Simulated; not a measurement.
# Mn2Br6Rb2, a composed functional: a self-consistent calculation at fixed positions

Program: an electronic-structure code (development build), plane waves with its own PAW datasets. The cell is disordered. It was generated, and needn't be a real material.

## Input

Lengths are in Å, energies in eV and positions fractional. Keys for the starting density, mixing and convergence are left out.

```yaml
crystal:
  lattice:
    - [7.930055, 0.021538, -1.566083]
    - [0.011287, 6.730093, 0.182196]
    - [1.527432, -0.044127, 6.427933]
  atoms:
    - { symbol: Mn, position: [0.333258, 0.379373, 0.751655] }
    - { symbol: Mn, position: [0.751827, 0.266502, 0.929582] }
    - { symbol: Br, position: [0.457362, 0.870961, 0.811675] }
    - { symbol: Br, position: [0.986849, 0.443006, 0.603559] }
    - { symbol: Br, position: [0.85547, 0.024688, 0.560652] }
    - { symbol: Br, position: [0.031395, 0.23453, 0.225362] }
    - { symbol: Br, position: [0.710558, 0.652531, 0.434985] }
    - { symbol: Br, position: [0.497902, 0.557914, 0.109738] }
    - { symbol: Rb, position: [0.05671, 0.738714, 0.039108] }
    - { symbol: Rb, position: [0.444503, 0.063211, 0.311151] }
kpoints:
  mp_grid: { grid: [3, 3, 3], shift: [0.0, 0.0, 0.0] }
magnetization:
  spin_polarized: false
scf:
  occupations: { method: fermi_dirac, width: 0.0998 }
  lower_state_search: "off"
hamiltonian:
  pseudopotentials: { kind: paw }
  xc: { exchange: r2scan, correlation: pbe }
basis:
  ecutwfc: 500
```

## Result

- Free energy: -31112.7853 eV per cell, -3111.2785 eV per atom (its zero depends on the PAW datasets)
- Energy extrapolated to zero smearing: -31112.6407 eV per cell
- Valence electrons: 90
- k-points at the start of the run: 14
- Spin: not polarised

Electrons near each atom are the smooth valence density's integral over a sphere (radii in Å: Mn 1.40, Br 1.40, Rb 1.40). The spheres may overlap, only waves up to 11 Å⁻¹ are summed, and the values aren't ionic charges.

| Atom | Electrons |
|---|---|
| Mn 1 | 13.61 |
| Mn 2 | 13.59 |
| Br 3 | 6.07 |
| Br 4 | 6.04 |
| Br 5 | 6.00 |
| Br 6 | 6.09 |
| Br 7 | 6.01 |
| Br 8 | 6.04 |
| Rb 9 | 7.45 |
| Rb 10 | 7.46 |

Long-wave Fourier components of the smooth valence density, as its integral over the cell times exp(-iG·r), in electrons:

| h k l | d, Å | Re | Im |
|---|---|---|---|
| 1 0 0 | 8.077 | -4.36 | 5.06 |
| 0 1 0 | 6.731 | -8.97 | -16.0 |
| 0 0 1 | 6.601 | 8.91 | 10.2 |
| 1 0 1 | 5.210 | 0.66 | -3.42 |
| 1 -1 0 | 5.175 | -3.69 | 6.05 |
| 1 1 0 | 5.167 | 2.45 | 3.11 |
| 1 0 -1 | 5.018 | -6.15 | 4.21 |
| 0 1 1 | 4.761 | 4.55 | -13.1 |
| 0 1 -1 | 4.666 | -13.2 | 4.70 |
| 1 1 1 | 4.150 | 7.17 | 5.34 |
| 1 -1 1 | 4.091 | -19.2 | -5.03 |
| 1 -1 -1 | 4.055 | -4.27 | -4.70 |
| 2 0 0 | 4.039 | 2.34 | 14.0 |
| 1 1 -1 | 3.992 | 31.5 | -0.57 |

This state isn't known to be the ground state.
